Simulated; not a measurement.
# CaMg2Sb2, PBE: a self-consistent calculation at fixed positions

Program: an electronic-structure code (development build), plane waves with its own PAW datasets. The cell is strained, with displaced atoms. It was generated, and needn't be a real material.

## Input

Lengths are in Å, energies in eV and positions fractional. Keys for the starting density, mixing and convergence are left out.

```yaml
crystal:
  lattice:
    - [4.562835, -0.044019, -0.04555]
    - [-2.319539, 3.990789, 0.040616]
    - [-0.074091, 0.033511, 7.430523]
  atoms:
    - { symbol: Ca, position: [0.035675, 0.965029, 0.024724] }
    - { symbol: Mg, position: [0.300771, 0.616824, 0.594744] }
    - { symbol: Mg, position: [0.736772, 0.301631, 0.379481] }
    - { symbol: Sb, position: [0.347003, 0.719454, 0.207006] }
    - { symbol: Sb, position: [0.576101, 0.249885, 0.793715] }
kpoints:
  mp_grid: { grid: [5, 5, 3], shift: [0.0, 0.5, 0.5] }
magnetization:
  spin_polarized: false
scf:
  occupations: { method: fermi_dirac }
  lower_state_search: "off"
hamiltonian:
  pseudopotentials: { kind: paw }
  xc: pbe
basis:
  ecutwfc: 420
```

## Result

- Free energy: -18634.9233 eV per cell, -3726.9847 eV per atom (its zero depends on the PAW datasets)
- Energy extrapolated to zero smearing: -18634.9219 eV per cell
- Valence electrons: 60
- k-points at the start of the run: 38
- Spin: not polarised

Electrons near each atom are the smooth valence density's integral over a sphere (radii in Å: Ca 1.40, Mg 1.40, Sb 1.40). The spheres may overlap, only waves up to 11 Å⁻¹ are summed, and the values aren't ionic charges.

| Atom | Electrons |
|---|---|
| Ca 1 | 8.66 |
| Mg 2 | 8.87 |
| Mg 3 | 8.95 |
| Sb 4 | 13.38 |
| Sb 5 | 13.22 |

Long-wave Fourier components of the smooth valence density, as the integral over the cell of the density times exp(-iG·r), in electrons:

| h k l | d, Å | Re | Im |
|---|---|---|---|
| 0 0 1 | 7.429 | 1.72 | -2.48 |
| 1 -1 0 | 3.988 | -16.9 | -0.74 |
| 0 1 0 | 3.968 | -3.75 | -0.86 |
| 1 0 0 | 3.922 | -12.3 | -5.11 |
| 0 0 2 | 3.715 | -8.46 | -1.40 |
| 1 -1 -1 | 3.546 | 0.80 | -11.3 |
| 0 1 1 | 3.513 | 23.7 | 1.71 |
| 0 1 -1 | 3.487 | 0.23 | 2.86 |
| 1 0 -1 | 3.487 | 7.97 | 3.00 |
| 1 -1 1 | 3.482 | 19.2 | -2.22 |
| 1 0 1 | 3.451 | 1.12 | -6.68 |
| 1 -1 -2 | 2.748 | -3.32 | 5.33 |
| 0 1 2 | 2.724 | 23.4 | 4.18 |
| 1 0 -2 | 2.715 | 32.4 | 0.98 |

This state isn't known to be the ground state.
